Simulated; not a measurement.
# Au2Y2, a composed functional: a self-consistent calculation at fixed positions

Program: an electronic-structure code (development build), plane waves with its own PAW datasets. The cell is strained, with displaced atoms. It was generated, and needn't be a real material.

## Input

Lengths are in Å, energies in eV and positions fractional. Keys for the starting density, mixing and convergence are left out.

```yaml
crystal:
  lattice:
    - [6.926416, 0.007967, 0.010684]
    - [0.003984, 3.458139, 0.007645]
    - [0.005342, 0.007645, 3.458174]
  atoms:
    - { symbol: Au, position: [0.992918, 0.036539, 0.948438] }
    - { symbol: Au, position: [0.48861, 0.98758, 0.002247] }
    - { symbol: "Y", position: [0.261386, 0.548901, 0.490757] }
    - { symbol: "Y", position: [0.74801, 0.484299, 0.499411] }
kpoints:
  mp_grid: { grid: [2, 3, 3], shift: [0, 0, 0] }
magnetization:
  spin_polarized: false
scf:
  occupations: { method: fermi_dirac }
hamiltonian:
  pseudopotentials: { kind: paw }
  xc:
    exchange: pbe
    correlation: pbe
    exx: { coeff: 0.415, omega: 0.214 }
basis:
  ecutwfc: 420
```

## Result

The hybrid ran on the mesh above. Its free energy and density were then corrected to a 3×5×5 mesh, by adding the change that a PBE run showed between the two meshes.

- Free energy: -34016.5996 eV per cell, -8504.1499 eV per atom (its zero depends on the PAW datasets)
- Valence electrons: 60
- k-points at the start of the run: 10
- Spin: not polarised

Electrons near each atom are the smooth valence density's integral over a sphere (radii in Å: Au 1.40, Y 1.40). The spheres may overlap, only waves up to 11 Å⁻¹ are summed, and the values aren't ionic charges.

| Atom | Electrons |
|---|---|
| Au 1 | 18.05 |
| Au 2 | 18.12 |
| Y 3 | 8.95 |
| Y 4 | 8.92 |

Long-wave Fourier components of the smooth valence density, as its integral over the cell times exp(-iG·r), in electrons:

| h k l | d, Å | Re | Im |
|---|---|---|---|
| 1 0 0 | 6.926 | -0.77 | -0.45 |
| 2 0 0 | 3.463 | 14.2 | 3.81 |
| 0 0 1 | 3.458 | 13.6 | 3.66 |
| 0 1 0 | 3.458 | 14.2 | -0.73 |
| 1 0 1 | 3.098 | -0.64 | 3.70 |
| 1 1 0 | 3.097 | 2.49 | -4.40 |
| 1 -1 0 | 3.091 | -2.14 | 3.26 |
| 1 0 -1 | 3.090 | 0.32 | -4.43 |
| 2 0 1 | 2.451 | 26.0 | 4.80 |
| 0 1 1 | 2.451 | 26.7 | 0.93 |
| 2 1 0 | 2.450 | 26.1 | -0.46 |
| 2 -1 0 | 2.444 | 26.2 | 3.94 |
| 2 0 -1 | 2.443 | 26.3 | -1.41 |
| 0 1 -1 | 2.440 | 25.0 | -5.13 |

This state isn't known to be the ground state.
